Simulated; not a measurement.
# HoFO, PBEsol: a self-consistent calculation at fixed positions

Program: an electronic-structure code (development build), plane waves with its own PAW datasets. The system is an isolated atom, molecule or cluster in a periodic box.

## Input

Lengths are in Å, energies in eV and positions fractional. Keys for the starting density, mixing and convergence are left out.

```yaml
crystal:
  lattice:
    - [10.472606, 0.0, 0.0]
    - [0.0, 8.25382, 0.0]
    - [0.0, 0.0, 8.853015]
  atoms:
    - { symbol: Ho, position: [0.445480505, 0.427608554, 0.580074814] }
    - { symbol: F, position: [0.337012959, 0.572391446, 0.398666903] }
    - { symbol: O, position: [0.662987041, 0.518407774, 0.601333097] }
kpoints:
  mp_grid: { grid: [1, 1, 1], shift: [0.0, 0.0, 0.0] }
magnetization:
  spin_polarized: false
scf:
  occupations: { method: fermi_dirac }
  lower_state_search: "off"
hamiltonian:
  pseudopotentials: { kind: paw }
  xc: pbesol
basis:
  ecutwfc: 420
```

## Result

- Free energy: -12564.2134 eV per cell, -4188.0711 eV per atom (its zero depends on the PAW datasets)
- Energy extrapolated to zero smearing: -12563.7958 eV per cell
- Valence electrons: 34
- k-points at the start of the run: 1
- Spin: not polarised

Electrons near each atom are the smooth valence density's integral over a sphere (radii in Å: Ho 1.40, F 0.96, O 0.95). The spheres may overlap, only waves up to 11 Å⁻¹ are summed, and the values aren't ionic charges.

| Atom | Electrons |
|---|---|
| Ho 1 | 18.83 |
| F 2 | 6.61 |
| O 3 | 5.30 |

Long-wave Fourier components of the smooth valence density, as its integral over the cell times exp(-iG·r), in electrons:

| h k l | d, Å | Re | Im |
|---|---|---|---|
| 1 0 0 | 10.473 | -25.1 | -7.16 |
| 0 0 1 | 8.853 | -27.5 | 8.49 |
| 0 1 0 | 8.254 | -29.6 | -4.28 |
| 1 0 1 | 6.761 | 16.7 | -1.92 |
| 1 0 -1 | 6.761 | 24.4 | 14.0 |
| 1 1 0 | 6.482 | 21.2 | 11.2 |
| 1 -1 0 | 6.482 | 22.4 | 0.24 |
| 0 1 1 | 6.037 | 29.1 | -3.69 |
| 0 1 -1 | 6.037 | 18.7 | 11.4 |
| 2 0 0 | 5.236 | 7.63 | 11.7 |
| 1 1 1 | 5.230 | -17.9 | -5.67 |
| 1 1 -1 | 5.230 | -16.5 | -13.5 |
| 1 -1 1 | 5.230 | -10.7 | 9.88 |
| 1 -1 -1 | 5.230 | -26.2 | -10.2 |

This state isn't known to be the ground state.
